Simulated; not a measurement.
# BaRh2Ge2, PBE: a self-consistent calculation at fixed positions

Program: an electronic-structure code (development build), plane waves with its own PAW datasets. The cell is a known structure type with other elements put in, then strained and with its atoms displaced. It was generated, and needn't be a real material.

## Input

Lengths are in Å, energies in eV and positions fractional. Keys for the starting density, mixing and convergence are left out.

```yaml
crystal:
  lattice:
    - [0.000477, 4.218332, 0.000627]
    - [4.225265, 0.000477, -0.001385]
    - [2.114698, 2.108578, -5.568336]
  atoms:
    - { symbol: Ba, position: [0.015548, 0.950953, 0.973161] }
    - { symbol: Rh, position: [0.761388, 0.262788, 0.497317] }
    - { symbol: Rh, position: [0.310875, 0.774375, 0.468626] }
    - { symbol: Ge, position: [0.406554, 0.351786, 0.307734] }
    - { symbol: Ge, position: [0.686307, 0.663152, 0.67468] }
kpoints:
  mp_grid: { grid: [5, 5, 3], shift: [0.5, 0.0, 0.5] }
magnetization:
  spin_polarized: false
scf:
  occupations: { method: fermi_dirac }
  lower_state_search: "off"
hamiltonian:
  pseudopotentials: { kind: paw }
  xc: pbe
basis:
  ecutwfc: 420
```

## Result

- Free energy: -27347.6244 eV per cell, -5469.5249 eV per atom (its zero depends on the PAW datasets)
- Energy extrapolated to zero smearing: -27347.5774 eV per cell
- Valence electrons: 72
- k-points at the start of the run: 38
- Spin: not polarised

Electrons near each atom are the smooth valence density's integral over a sphere (radii in Å: Ba 1.40, Rh 1.40, Ge 1.40). The spheres may overlap, only waves up to 11 Å⁻¹ are summed, and the values aren't ionic charges.

| Atom | Electrons |
|---|---|
| Ba 1 | 7.47 |
| Rh 2 | 16.72 |
| Rh 3 | 16.66 |
| Ge 4 | 13.75 |
| Ge 5 | 13.55 |

Long-wave Fourier components of the smooth valence density, as its integral over the cell times exp(-iG·r), in electrons:

| h k l | d, Å | Re | Im |
|---|---|---|---|
| 0 0 1 | 5.568 | -32.3 | -2.50 |
| 0 1 1 | 3.951 | -5.79 | 2.29 |
| 0 1 0 | 3.950 | -6.50 | 2.07 |
| 1 0 0 | 3.945 | -12.4 | 4.49 |
| 1 0 1 | 3.944 | -2.77 | 2.48 |
| 1 1 1 | 2.986 | 0.85 | 0.88 |
| 1 -1 0 | 2.985 | 0.66 | -3.70 |
| 0 1 2 | 2.790 | 17.7 | 2.64 |
| 0 1 -1 | 2.788 | 18.5 | -0.88 |
| 1 0 -1 | 2.787 | 24.2 | -8.41 |
| 1 0 2 | 2.786 | 21.4 | -2.66 |
| 0 0 2 | 2.784 | 9.48 | 3.75 |
| 1 1 2 | 2.631 | 12.0 | 0.99 |
| 1 -1 -1 | 2.631 | 15.0 | -3.74 |

This state isn't known to be the ground state.
